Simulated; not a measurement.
# NNa3, a composed functional: a self-consistent calculation at fixed positions

Program: an electronic-structure code (development build), plane waves with its own PAW datasets. The cell is strained, with displaced atoms. It was generated, and needn't be a real material.

## Input

Lengths are in Å, energies in eV and positions fractional. Keys for the starting density, mixing and convergence are left out.

```yaml
crystal:
  lattice:
    - [4.840257, 0.033946, -0.122705]
    - [0.033946, 4.665123, 0.08764]
    - [-0.122705, 0.08764, 4.689612]
  atoms:
    - { symbol: "N", position: [0.013026, 0.002462, 0.998705] }
    - { symbol: Na, position: [0.506755, 0.993982, 0.024867] }
    - { symbol: Na, position: [0.99258, 0.505251, 0.995563] }
    - { symbol: Na, position: [0.985236, 0.980481, 0.495101] }
kpoints:
  mp_grid: { grid: [4, 4, 4], shift: [0.5, 0.5, 0.0] }
magnetization:
  spin_polarized: false
scf:
  occupations: { method: fermi_dirac }
  lower_state_search: "off"
hamiltonian:
  pseudopotentials: { kind: paw }
  xc: { exchange: r2scan, correlation: pbesol }
basis:
  ecutwfc: 500
```

## Result

- Free energy: -4856.3858 eV per cell, -1214.0965 eV per atom (its zero depends on the PAW datasets)
- Energy extrapolated to zero smearing: -4856.3762 eV per cell
- Valence electrons: 32
- k-points at the start of the run: 32
- Spin: not polarised

Electrons near each atom are the smooth valence density's integral over a sphere (radii in Å: N 1.02, Na 1.40). The spheres may overlap, only waves up to 11 Å⁻¹ are summed, and the values aren't ionic charges.

| Atom | Electrons |
|---|---|
| N 1 | 4.59 |
| Na 2 | 8.33 |
| Na 3 | 8.40 |
| Na 4 | 8.39 |

Long-wave Fourier components of the smooth valence density, as its integral over the cell times exp(-iG·r), in electrons:

| h k l | d, Å | Re | Im |
|---|---|---|---|
| 1 0 0 | 4.835 | 12.5 | 0.99 |
| 0 0 1 | 4.683 | 12.4 | -1.17 |
| 0 1 0 | 4.662 | 12.4 | 1.39 |
| 1 0 -1 | 3.454 | -2.93 | -1.43 |
| 1 1 0 | 3.383 | -3.18 | 1.06 |
| 0 1 1 | 3.369 | -2.97 | -1.86 |
| 1 -1 0 | 3.330 | -2.99 | -0.45 |
| 1 0 1 | 3.280 | -2.89 | 0.74 |
| 0 1 -1 | 3.243 | -3.14 | 1.03 |
| 1 -1 -1 | 2.798 | -16.2 | -0.67 |
| 1 1 -1 | 2.753 | -16.0 | -2.38 |
| 1 1 1 | 2.731 | -15.9 | -1.07 |
| 1 -1 1 | 2.636 | -15.8 | 0.62 |
| 2 0 0 | 2.417 | 20.5 | 0.75 |

This state isn't known to be the ground state.
